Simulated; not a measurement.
# C2SrGa2, PBE: a self-consistent calculation at fixed positions

Program: an electronic-structure code (development build), plane waves with its own PAW datasets. The cell is a known structure type with other elements put in, at an estimated volume. It was generated, and needn't be a real material.

## Input

Lengths are in Å, energies in eV and positions fractional. Keys for the starting density, mixing and convergence are left out.

```yaml
crystal:
  lattice:
    - [2.199236, 3.809186, 0.0]
    - [-2.199236, 3.809186, 0.0]
    - [0.0, 0.0, 4.758326]
  atoms:
    - { symbol: C, position: [0.3333, 0.3334, 0.1232] }
    - { symbol: C, position: [0.6667, 0.6666, 0.8768] }
    - { symbol: Sr, position: [0.0, 0.0, 0.0] }
    - { symbol: Ga, position: [0.3333, 0.3334, 0.468] }
    - { symbol: Ga, position: [0.6667, 0.6666, 0.532] }
kpoints:
  mp_grid: { grid: [5, 5, 4], shift: [0.0, 0.0, 0.0] }
magnetization:
  spin_polarized: false
scf:
  occupations: { method: fermi_dirac, width: 0.0344 }
  lower_state_search: "off"
hamiltonian:
  pseudopotentials: { kind: paw }
  xc: pbe
basis:
  ecutwfc: 420
```

## Result

- Free energy: -11603.5144 eV per cell, -2320.7029 eV per atom (its zero depends on the PAW datasets)
- Energy extrapolated to zero smearing: -11603.5094 eV per cell
- Valence electrons: 44
- k-points at the start of the run: 33
- Spin: not polarised

Electrons near each atom are the smooth valence density's integral over a sphere (radii in Å: C 1.06, Sr 1.40, Ga 1.40). The spheres may overlap, only waves up to 11 Å⁻¹ are summed, and the values aren't ionic charges.

| Atom | Electrons |
|---|---|
| C 1 | 3.75 |
| C 2 | 3.75 |
| Sr 3 | 8.24 |
| Ga 4 | 12.86 |
| Ga 5 | 12.86 |

Long-wave Fourier components of the smooth valence density, as its integral over the cell times exp(-iG·r), in electrons:

| h k l | d, Å | Re | Im |
|---|---|---|---|
| 0 0 1 | 4.758 | -9.65 | 0.00 |
| 0 1 0 | 3.809 | -7.21 | 0.00 |
| 1 0 0 | 3.809 | -7.20 | 0.00 |
| 1 1 0 | 3.809 | -7.20 | 0.00 |
| 0 1 1 | 2.974 | 5.75 | 0.00 |
| 0 1 -1 | 2.974 | 17.8 | 0.00 |
| 1 0 1 | 2.974 | 5.74 | 0.00 |
| 1 0 -1 | 2.974 | 17.8 | 0.00 |
| 1 1 1 | 2.974 | 17.8 | 0.00 |
| 1 1 -1 | 2.974 | 5.74 | 0.00 |
| 0 0 2 | 2.379 | 17.8 | 0.00 |
| 1 2 0 | 2.199 | 20.5 | 0.00 |
| 1 -1 0 | 2.199 | 20.5 | 0.00 |
| 2 1 0 | 2.199 | 20.5 | 0.00 |

This state isn't known to be the ground state.
